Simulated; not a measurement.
# Ga4Li4S8, PBE: a self-consistent calculation at fixed positions

Program: an electronic-structure code (development build), plane waves with its own PAW datasets. The cell is a slab in vacuum. It was generated, and needn't be a real material.

## Input

Lengths are in Å, energies in eV and positions fractional. Keys for the starting density, mixing and convergence are left out.

```yaml
crystal:
  lattice:
    - [6.377691, 0.0, 0.0]
    - [0.044561, -6.157558, 0.0]
    - [0.0, 0.0, 23.14453755]
  atoms:
    - { symbol: Ga, position: [0.051256, 0.619685, 0.36891937] }
    - { symbol: Ga, position: [0.905353, 0.10754, 0.45646671] }
    - { symbol: Ga, position: [0.412504, 0.120357, 0.53752705] }
    - { symbol: Ga, position: [0.562661, 0.5908, 0.62348228] }
    - { symbol: Li, position: [0.416196, 0.11721, 0.37433207] }
    - { symbol: Li, position: [0.575156, 0.620436, 0.45261567] }
    - { symbol: Li, position: [0.083954, 0.60422, 0.5400527] }
    - { symbol: Li, position: [0.905741, 0.088196, 0.61785225] }
    - { symbol: S, position: [0.061836, 0.983338, 0.37749736] }
    - { symbol: S, position: [0.91861, 0.489917, 0.44753227] }
    - { symbol: S, position: [0.426542, 0.478057, 0.5419173] }
    - { symbol: S, position: [0.545096, 0.978768, 0.62055901] }
    - { symbol: S, position: [0.90152, 0.471561, 0.63274272] }
    - { symbol: S, position: [0.065979, 0.993298, 0.53243212] }
    - { symbol: S, position: [0.590201, 0.019483, 0.45775259] }
    - { symbol: S, position: [0.404581, 0.502556, 0.36725728] }
kpoints:
  mp_grid: { grid: [3, 3, 1], shift: [0.0, 0.0, 0.0] }
magnetization:
  spin_polarized: false
scf:
  occupations: { method: fermi_dirac }
  lower_state_search: "off"
hamiltonian:
  pseudopotentials: { kind: paw }
  xc: pbe
efield:
  axis: 3
  dipole_correction: true
basis:
  ecutwfc: 420
```

## Result

- Free energy: -23179.0628 eV per cell, -1448.6914 eV per atom (its zero depends on the PAW datasets)
- Energy extrapolated to zero smearing: -23179.0608 eV per cell
- Valence electrons: 112
- k-points at the start of the run: 5
- Spin: not polarised

Electrons near each atom are the smooth valence density's integral over a sphere (radii in Å: Ga 1.40, Li 1.40, S 1.32). The spheres may overlap, only waves up to 11 Å⁻¹ are summed, and the values aren't ionic charges.

| Atom | Electrons |
|---|---|
| Ga 1 | 12.16 |
| Ga 2 | 12.71 |
| Ga 3 | 12.40 |
| Ga 4 | 12.07 |
| Li 5 | 2.83 |
| Li 6 | 2.97 |
| Li 7 | 2.87 |
| Li 8 | 2.84 |
| S 9 | 5.42 |
| S 10 | 5.46 |
| S 11 | 5.51 |
| S 12 | 5.33 |
| S 13 | 5.24 |
| S 14 | 5.51 |
| S 15 | 5.60 |
| S 16 | 5.25 |

Long-wave Fourier components of the smooth valence density, as its integral over the cell times exp(-iG·r), in electrons:

| h k l | d, Å | Re | Im |
|---|---|---|---|
| 0 0 1 | 23.145 | -92.2 | -1.92 |
| 0 0 2 | 11.572 | 45.2 | 2.33 |
| 0 0 3 | 7.715 | 1.06 | -1.07 |
| 1 0 0 | 6.378 | -0.12 | 1.73 |
| 0 1 0 | 6.158 | -0.68 | -1.85 |
| 1 0 1 | 6.148 | -7.51 | -18.6 |
| 1 0 -1 | 6.148 | 8.56 | 15.5 |
| 0 1 1 | 5.951 | -2.34 | 4.04 |
| 0 1 -1 | 5.951 | -5.62 | 5.73 |
| 0 0 4 | 5.786 | -23.4 | -0.54 |
| 1 0 2 | 5.585 | 6.26 | 27.0 |
| 1 0 -2 | 5.585 | -8.88 | -25.0 |
| 0 1 2 | 5.436 | 12.4 | -10.1 |
| 0 1 -2 | 5.436 | 16.1 | -13.4 |

This state isn't known to be the ground state.
